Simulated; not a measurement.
# Li4O8W2, PBE: a self-consistent calculation at fixed positions

Program: an electronic-structure code (development build), plane waves with its own PAW datasets. The cell matches entry 1527546 of the Crystallography Open Database, at 1.035 times its volume per atom.

## Input

Lengths are in Å, energies in eV and positions fractional. Keys for the starting density, mixing and convergence are left out.

```yaml
crystal:
  lattice:
    - [4.932495, 3.011183, 0.0]
    - [4.932495, -3.011183, 0.0]
    - [0.05113, 0.0, -5.051081]
  atoms:
    - { symbol: Li, position: [0.652, 0.946, 0.754] }
    - { symbol: Li, position: [0.054, 0.348, 0.746] }
    - { symbol: Li, position: [0.348, 0.054, 0.246] }
    - { symbol: Li, position: [0.946, 0.652, 0.254] }
    - { symbol: O, position: [0.2683, 0.9843, 0.8779] }
    - { symbol: O, position: [0.0157, 0.7317, 0.6221] }
    - { symbol: O, position: [0.7317, 0.0157, 0.1221] }
    - { symbol: O, position: [0.9843, 0.2683, 0.3779] }
    - { symbol: W, position: [0.32837, 0.67163, 0.75] }
    - { symbol: W, position: [0.67163, 0.32837, 0.25] }
    - { symbol: O, position: [0.4929, 0.2925, 0.5585] }
    - { symbol: O, position: [0.7075, 0.5071, 0.9415] }
    - { symbol: O, position: [0.5071, 0.7075, 0.4415] }
    - { symbol: O, position: [0.2925, 0.4929, 0.0585] }
kpoints:
  mp_grid: { grid: [4, 4, 4], shift: [0.0, 0.0, 0.0] }
magnetization:
  spin_polarized: false
scf:
  occupations: { method: fermi_dirac }
  lower_state_search: "off"
hamiltonian:
  pseudopotentials: { kind: paw }
  xc: pbe
basis:
  ecutwfc: 420
```

## Result

- Free energy: -26139.6011 eV per cell, -1867.1144 eV per atom (its zero depends on the PAW datasets)
- Energy extrapolated to zero smearing: -26139.6011 eV per cell
- Valence electrons: 88
- k-points at the start of the run: 24
- Spin: not polarised

Electrons near each atom are the smooth valence density's integral over a sphere (radii in Å: Li 1.40, O 0.95, W 1.40). The spheres may overlap, only waves up to 11 Å⁻¹ are summed, and the values aren't ionic charges.

| Atom | Electrons |
|---|---|
| Li 1 | 3.21 |
| Li 2 | 3.21 |
| Li 3 | 3.21 |
| Li 4 | 3.21 |
| O 5 | 5.77 |
| O 6 | 5.77 |
| O 7 | 5.77 |
| O 8 | 5.77 |
| W 9 | 13.51 |
| W 10 | 13.51 |
| O 11 | 5.75 |
| O 12 | 5.75 |
| O 13 | 5.75 |
| O 14 | 5.75 |

Long-wave Fourier components of the smooth valence density, as the integral over the cell of the density times exp(-iG·r), in electrons:

| h k l | d, Å | Re | Im |
|---|---|---|---|
| 0 1 0 | 5.140 | -12.5 | 0.00 |
| 1 0 0 | 5.140 | -12.5 | 0.00 |
| 1 1 0 | 4.932 | 17.7 | 0.00 |
| 0 1 1 | 3.612 | -15.9 | 0.00 |
| 1 0 1 | 3.612 | 15.9 | 0.00 |
| 0 1 -1 | 3.593 | 18.4 | 0.00 |
| 1 0 -1 | 3.593 | -18.4 | 0.00 |
| 1 -1 0 | 3.011 | -8.33 | 0.00 |
| 1 2 0 | 2.886 | -11.7 | 0.00 |
| 2 1 0 | 2.886 | -11.7 | 0.00 |
| 1 -1 1 | 2.587 | -0.06 | 0.00 |
| 1 -1 -1 | 2.587 | 0.06 | 0.00 |
| 0 2 0 | 2.570 | -3.90 | 0.00 |
| 2 0 0 | 2.570 | -3.90 | 0.00 |

This state isn't known to be the ground state.
